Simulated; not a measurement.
# Sc2Ce2Sb2, PBE: a self-consistent calculation at fixed positions

Program: an electronic-structure code (development build), plane waves with its own PAW datasets. The cell is a known structure type with other elements put in, then strained and with its atoms displaced. It was generated, and needn't be a real material.

## Input

Lengths are in Å, energies in eV and positions fractional. Keys for the starting density, mixing and convergence are left out.

```yaml
crystal:
  lattice:
    - [0.006536, 4.675249, -0.027332]
    - [4.453303, 0.006536, -0.020294]
    - [2.267199, 2.391102, -8.435011]
  atoms:
    - { symbol: Sc, position: [0.451029, 0.999369, 0.988289] }
    - { symbol: Sc, position: [0.007617, 0.47762, 0.013081] }
    - { symbol: Ce, position: [0.312544, 0.333996, 0.332035] }
    - { symbol: Ce, position: [0.684672, 0.678865, 0.646616] }
    - { symbol: Sb, position: [0.155866, 0.179646, 0.73626] }
    - { symbol: Sb, position: [0.895877, 0.842358, 0.277194] }
kpoints:
  mp_grid: { grid: [4, 4, 2], shift: [0.5, 0.5, 0.0] }
magnetization:
  spin_polarized: true
scf:
  occupations: { method: fermi_dirac }
hamiltonian:
  pseudopotentials: { kind: paw }
  xc: pbe
basis:
  ecutwfc: 420
```

## Result

- Free energy: -30395.8285 eV per cell, -5065.9714 eV per atom (its zero depends on the PAW datasets)
- Energy extrapolated to zero smearing: -30395.5356 eV per cell
- Valence electrons: 76
- k-points at the start of the run: 16
- Spin: collinear
- Total spin moment of the cell: about 4.2 μB

Electrons near each atom are the smooth valence density's integral over a sphere (radii in Å: Sc 1.40, Ce 1.40, Sb 1.40). The spheres may overlap, only waves up to 11 Å⁻¹ are summed, and the values aren't ionic charges. The spin moments are the program's own, from other spheres that don't overlap.

| Atom | Electrons | Spin moment, μB |
|---|---|---|
| Sc 1 | 9.48 | 0.47 |
| Sc 2 | 9.48 | 0.47 |
| Ce 3 | 9.33 | 1.04 |
| Ce 4 | 9.31 | 1.08 |
| Sb 5 | 13.23 | -0.03 |
| Sb 6 | 13.27 | -0.03 |

Long-wave Fourier components of the smooth valence density, as its integral over the cell times exp(-iG·r), in electrons:

| h k l | d, Å | Re | Im |
|---|---|---|---|
| 0 0 1 | 8.411 | 5.08 | -0.72 |
| 1 0 1 | 4.518 | 6.54 | -7.89 |
| 1 0 0 | 4.491 | 10.1 | -5.62 |
| 0 1 1 | 4.314 | 11.1 | -2.09 |
| 0 1 0 | 4.295 | 4.23 | -1.62 |
| 0 0 2 | 4.205 | -11.3 | 0.95 |
| 1 0 2 | 3.612 | -4.54 | 1.22 |
| 1 0 -1 | 3.570 | -4.70 | -0.15 |
| 0 1 2 | 3.502 | -2.54 | 4.48 |
| 0 1 -1 | 3.472 | -7.21 | -2.81 |
| 1 1 1 | 3.229 | 15.3 | -7.26 |
| 1 -1 0 | 3.220 | 15.5 | -1.95 |
| 1 1 2 | 3.029 | -15.3 | -3.08 |
| 1 -1 1 | 3.009 | -22.5 | -0.27 |

This state isn't known to be the ground state. An open f shell has many self-consistent states, and a run often ends in a higher one.
